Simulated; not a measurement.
# Zr5Se8Tl, a composed functional: a self-consistent calculation at fixed positions

Program: an electronic-structure code (development build), plane waves with its own PAW datasets. The cell is a known structure type with other elements put in, then strained and with its atoms displaced. It was generated, and needn't be a real material.

## Input

Lengths are in Å, energies in eV and positions fractional. Keys for the starting density, mixing and convergence are left out.

```yaml
crystal:
  lattice:
    - [0.009869, 3.684278, 0.000264]
    - [9.652169, -1.816289, -0.043756]
    - [2.328232, 0.005471, -9.242714]
  atoms:
    - { symbol: Zr, position: [0.157263, 0.313747, 0.505641] }
    - { symbol: Zr, position: [0.853809, 0.693603, 0.500378] }
    - { symbol: Zr, position: [0.785015, 0.584311, 0.854397] }
    - { symbol: Zr, position: [0.21286, 0.413662, 0.146347] }
    - { symbol: Se, position: [0.666983, 0.316551, 0.992119] }
    - { symbol: Se, position: [0.36375, 0.683754, 0.002287] }
    - { symbol: Se, position: [0.93029, 0.857434, 0.676454] }
    - { symbol: Se, position: [0.083804, 0.144016, 0.323198] }
    - { symbol: Zr, position: [0.508594, 0.998186, 0.503208] }
    - { symbol: Se, position: [0.257994, 0.506444, 0.667751] }
    - { symbol: Se, position: [0.72001, 0.47793, 0.335714] }
    - { symbol: Se, position: [0.587244, 0.17255, 0.665896] }
    - { symbol: Se, position: [0.426352, 0.829123, 0.312326] }
    - { symbol: Tl, position: [0.007355, 0.993439, 0.997819] }
kpoints:
  mp_grid: { grid: [5, 2, 2], shift: [0.5, 0.5, 0.5] }
magnetization:
  spin_polarized: false
scf:
  occupations: { method: fermi_dirac }
  lower_state_search: "off"
hamiltonian:
  pseudopotentials: { kind: paw }
  xc:
    exchange: { pbe: { weight: 1.0, kappa: 1.247, mu: 0.1212 } }
    correlation: lda
basis:
  ecutwfc: 420
```

## Result

- Free energy: -75870.8867 eV per cell, -5419.3490 eV per atom (its zero depends on the PAW datasets)
- Energy extrapolated to zero smearing: -75870.7703 eV per cell
- Valence electrons: 201
- k-points at the start of the run: 10
- Spin: not polarised

Electrons near each atom are the smooth valence density's integral over a sphere (radii in Å: Zr 1.40, Se 1.40, Tl 1.40). The spheres may overlap, only waves up to 11 Å⁻¹ are summed, and the values aren't ionic charges.

| Atom | Electrons |
|---|---|
| Zr 1 | 10.19 |
| Zr 2 | 10.08 |
| Zr 3 | 10.14 |
| Zr 4 | 10.12 |
| Se 5 | 15.22 |
| Se 6 | 15.22 |
| Se 7 | 15.34 |
| Se 8 | 15.29 |
| Zr 9 | 10.21 |
| Se 10 | 15.28 |
| Se 11 | 15.31 |
| Se 12 | 15.33 |
| Se 13 | 15.15 |
| Tl 14 | 11.13 |

Long-wave Fourier components of the smooth valence density, as its integral over the cell times exp(-iG·r), in electrons:

| h k l | d, Å | Re | Im |
|---|---|---|---|
| 0 1 0 | 9.354 | -13.3 | -0.96 |
| 0 0 1 | 9.232 | -19.5 | 0.51 |
| 0 1 1 | 7.580 | -21.0 | 1.78 |
| 0 1 -1 | 5.880 | -6.85 | 3.20 |
| 0 2 0 | 4.677 | 1.00 | 4.53 |
| 0 2 1 | 4.666 | 8.45 | 0.90 |
| 0 1 2 | 4.620 | -6.93 | -2.59 |
| 0 0 2 | 4.616 | 12.0 | -1.70 |
| 0 2 -1 | 3.808 | -14.3 | -0.85 |
| 0 2 2 | 3.790 | -2.98 | -1.20 |
| 0 1 -2 | 3.783 | 5.56 | 0.38 |
| 1 0 0 | 3.618 | -4.24 | 0.88 |
| 1 -1 0 | 3.611 | 3.26 | 0.73 |
| 1 0 1 | 3.425 | -14.6 | 2.83 |

This state isn't known to be the ground state.
